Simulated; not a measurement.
# NdBe2Ru3, PBE: a self-consistent calculation at fixed positions

Program: an electronic-structure code (development build), plane waves with its own PAW datasets. The cell is a known structure type with other elements put in, at an estimated volume. It was generated, and needn't be a real material.

## Input

Lengths are in Å, energies in eV and positions fractional. Keys for the starting density, mixing and convergence are left out.

```yaml
crystal:
  lattice:
    - [5.590051, 0.0, 0.0]
    - [-2.795026, 4.841128, 0.0]
    - [0.0, 0.0, 3.038291]
  atoms:
    - { symbol: Nd, position: [0.0, 0.0, 0.0] }
    - { symbol: Be, position: [0.3333, 0.6667, 0.0] }
    - { symbol: Be, position: [0.6666, 0.3333, 0.0] }
    - { symbol: Ru, position: [0.5, 0.0, 0.5] }
    - { symbol: Ru, position: [0.5, 0.5, 0.5] }
    - { symbol: Ru, position: [0.0, 0.5, 0.5] }
kpoints:
  mp_grid: { grid: [4, 4, 6], shift: [0.0, 0.0, 0.0] }
magnetization:
  spin_polarized: false
scf:
  occupations: { method: gaussian, width: 0.1674 }
  lower_state_search: "off"
hamiltonian:
  pseudopotentials: { kind: paw }
  xc: pbe
basis:
  ecutwfc: 420
```

## Result

- Free energy: -25151.8732 eV per cell, -4191.9789 eV per atom (its zero depends on the PAW datasets)
- Energy extrapolated to zero smearing: -25151.7614 eV per cell
- Valence electrons: 66
- k-points at the start of the run: 28
- Spin: not polarised

Electrons near each atom are the smooth valence density's integral over a sphere (radii in Å: Nd 1.40, Be 1.31, Ru 1.40). The spheres may overlap, only waves up to 11 Å⁻¹ are summed, and the values aren't ionic charges.

| Atom | Electrons |
|---|---|
| Nd 1 | 11.64 |
| Be 2 | 3.11 |
| Be 3 | 3.11 |
| Ru 4 | 15.39 |
| Ru 5 | 15.39 |
| Ru 6 | 15.39 |

Long-wave Fourier components of the smooth valence density, as its integral over the cell times exp(-iG·r), in electrons:

| h k l | d, Å | Re | Im |
|---|---|---|---|
| 0 1 0 | 4.841 | -4.27 | 0.00 |
| 1 0 0 | 4.841 | -4.27 | 0.00 |
| 1 -1 0 | 4.841 | -4.27 | 0.00 |
| 0 0 1 | 3.038 | -21.3 | 0.00 |
| 1 1 0 | 2.795 | -2.10 | 0.00 |
| 1 -2 0 | 2.795 | -2.10 | 0.00 |
| 2 -1 0 | 2.795 | -2.10 | 0.00 |
| 0 1 1 | 2.574 | 13.0 | 0.00 |
| 0 1 -1 | 2.574 | 13.0 | 0.00 |
| 1 0 1 | 2.574 | 13.0 | 0.00 |
| 1 0 -1 | 2.574 | 13.0 | 0.00 |
| 1 -1 1 | 2.574 | 13.0 | 0.00 |
| 1 -1 -1 | 2.574 | 13.0 | 0.00 |
| 0 2 0 | 2.421 | 27.2 | 0.00 |

This state isn't known to be the ground state.
